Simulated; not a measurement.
# Pd2Hf, PBE with spin-orbit coupling: a self-consistent calculation at fixed positions

Program: an electronic-structure code (development build), plane waves with its own PAW datasets. The cell is a known structure type with other elements put in, at an estimated volume. It was generated, and needn't be a real material.

## Input

Lengths are in Å, energies in eV and positions fractional. Keys for the starting density, mixing and convergence are left out.

```yaml
crystal:
  lattice:
    - [0.0, 0.0, 3.871062]
    - [2.957941, 0.0, 0.0]
    - [1.47897, 4.288299, -1.935531]
  atoms:
    - { symbol: Pd, position: [0.339, 0.661, 0.678] }
    - { symbol: Pd, position: [0.661, 0.339, 0.322] }
    - { symbol: Hf, position: [0.0, 0.0, 0.0] }
kpoints:
  mp_grid: { grid: [5, 6, 4], shift: [0.5, 0.5, 0.5] }
magnetization:
  noncollinear: true
  spin_orbit: true
scf:
  occupations: { method: fermi_dirac }
hamiltonian:
  pseudopotentials: { kind: paw_fr }
  xc: pbe
basis:
  ecutwfc: 420
```

## Result

- Free energy: -29692.0396 eV per cell, -9897.3465 eV per atom (its zero depends on the PAW datasets)
- Energy extrapolated to zero smearing: -29692.0155 eV per cell
- Valence electrons: 62
- k-points at the start of the run: 60
- Spin: spinor wavefunctions, with every site's spin moment under 0.01 μB

Electrons near each atom are the smooth valence density's integral over a sphere (radii in Å: Pd 1.40, Hf 1.40). The spheres may overlap, only waves up to 11 Å⁻¹ are summed, and the values aren't ionic charges.

| Atom | Electrons |
|---|---|
| Pd 1 | 17.47 |
| Pd 2 | 17.47 |
| Hf 3 | 24.09 |

Long-wave Fourier components of the smooth valence density, as the integral over the cell of the density times exp(-iG·r), in electrons:

| h k l | d, Å | Re | Im |
|---|---|---|---|
| 0 0 1 | 4.288 | 8.32 | 0.00 |
| 1 0 0 | 3.528 | 5.24 | 0.00 |
| 1 0 -1 | 3.528 | 5.24 | 0.00 |
| 0 1 0 | 2.796 | 4.86 | 0.00 |
| 0 1 1 | 2.796 | 4.86 | 0.00 |
| 1 1 0 | 2.350 | 32.6 | 0.00 |
| 1 -1 -1 | 2.350 | 32.6 | 0.00 |
| 1 0 1 | 2.300 | 31.8 | 0.00 |
| 1 0 -2 | 2.300 | 31.8 | 0.00 |
| 0 0 2 | 2.144 | 2.99 | 0.00 |
| 1 1 -1 | 2.061 | 5.84 | 0.00 |
| 1 -1 0 | 2.061 | 5.84 | 0.00 |
| 1 -1 -2 | 2.061 | 5.84 | 0.00 |
| 1 1 1 | 2.061 | 5.84 | 0.00 |

This state isn't known to be the ground state.
